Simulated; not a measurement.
# Mo2Al2B2, r2SCAN: a self-consistent calculation at fixed positions

Program: an electronic-structure code (development build), plane waves with its own PAW datasets. The cell is strained, with displaced atoms. It was generated, and needn't be a real material.

## Input

Lengths are in Å, energies in eV and positions fractional. Keys for the starting density, mixing and convergence are left out.

```yaml
crystal:
  lattice:
    - [3.128278, -0.047383, -0.028915]
    - [1.667253, -6.81467, 0.034426]
    - [0.027966, 0.021726, -2.987713]
  atoms:
    - { symbol: Mo, position: [0.424561, 0.171039, 0.737535] }
    - { symbol: Mo, position: [0.600459, 0.830554, 0.260943] }
    - { symbol: Al, position: [0.218199, 0.609288, 0.74996] }
    - { symbol: Al, position: [0.809037, 0.407586, 0.228565] }
    - { symbol: B, position: [0.952716, 0.071198, 0.25271] }
    - { symbol: B, position: [0.038173, 0.929779, 0.752306] }
kpoints:
  mp_grid: { grid: [6, 3, 6], shift: [0.0, 0.0, 0.5] }
magnetization:
  spin_polarized: false
scf:
  occupations: { method: fermi_dirac }
  lower_state_search: "off"
hamiltonian:
  pseudopotentials: { kind: paw }
  xc: r2scan
basis:
  ecutwfc: 500
```

## Result

- Free energy: -11331.2023 eV per cell, -1888.5337 eV per atom (its zero depends on the PAW datasets)
- Energy extrapolated to zero smearing: -11331.1783 eV per cell
- Valence electrons: 40
- k-points at the start of the run: 54
- Spin: not polarised

Electrons near each atom are the smooth valence density's integral over a sphere (radii in Å: Mo 1.40, Al 1.40, B 1.15). The spheres may overlap, only waves up to 11 Å⁻¹ are summed, and the values aren't ionic charges.

| Atom | Electrons |
|---|---|
| Mo 1 | 13.33 |
| Mo 2 | 13.38 |
| Al 3 | 2.81 |
| Al 4 | 2.69 |
| B 5 | 3.61 |
| B 6 | 3.64 |

Long-wave Fourier components of the smooth valence density, as the integral over the cell of the density times exp(-iG·r), in electrons:

| h k l | d, Å | Re | Im |
|---|---|---|---|
| 0 1 0 | 6.788 | 12.9 | 0.12 |
| 0 2 0 | 3.394 | -6.84 | 0.02 |
| 1 1 0 | 3.068 | -10.5 | 1.20 |
| 1 0 0 | 3.027 | -10.3 | 1.13 |
| 0 0 1 | 2.987 | -1.08 | 0.00 |
| 0 1 -1 | 2.749 | -11.4 | 0.09 |
| 0 1 1 | 2.719 | 10.2 | 0.01 |
| 1 2 0 | 2.610 | 1.66 | 0.11 |
| 1 -1 0 | 2.537 | 1.95 | 0.03 |
| 0 3 0 | 2.263 | -10.2 | 0.14 |
| 0 2 -1 | 2.259 | -7.25 | 0.14 |
| 0 2 1 | 2.226 | 7.86 | -0.01 |
| 1 1 1 | 2.156 | -4.38 | 0.35 |
| 1 0 1 | 2.150 | 6.00 | -0.41 |

This state isn't known to be the ground state.
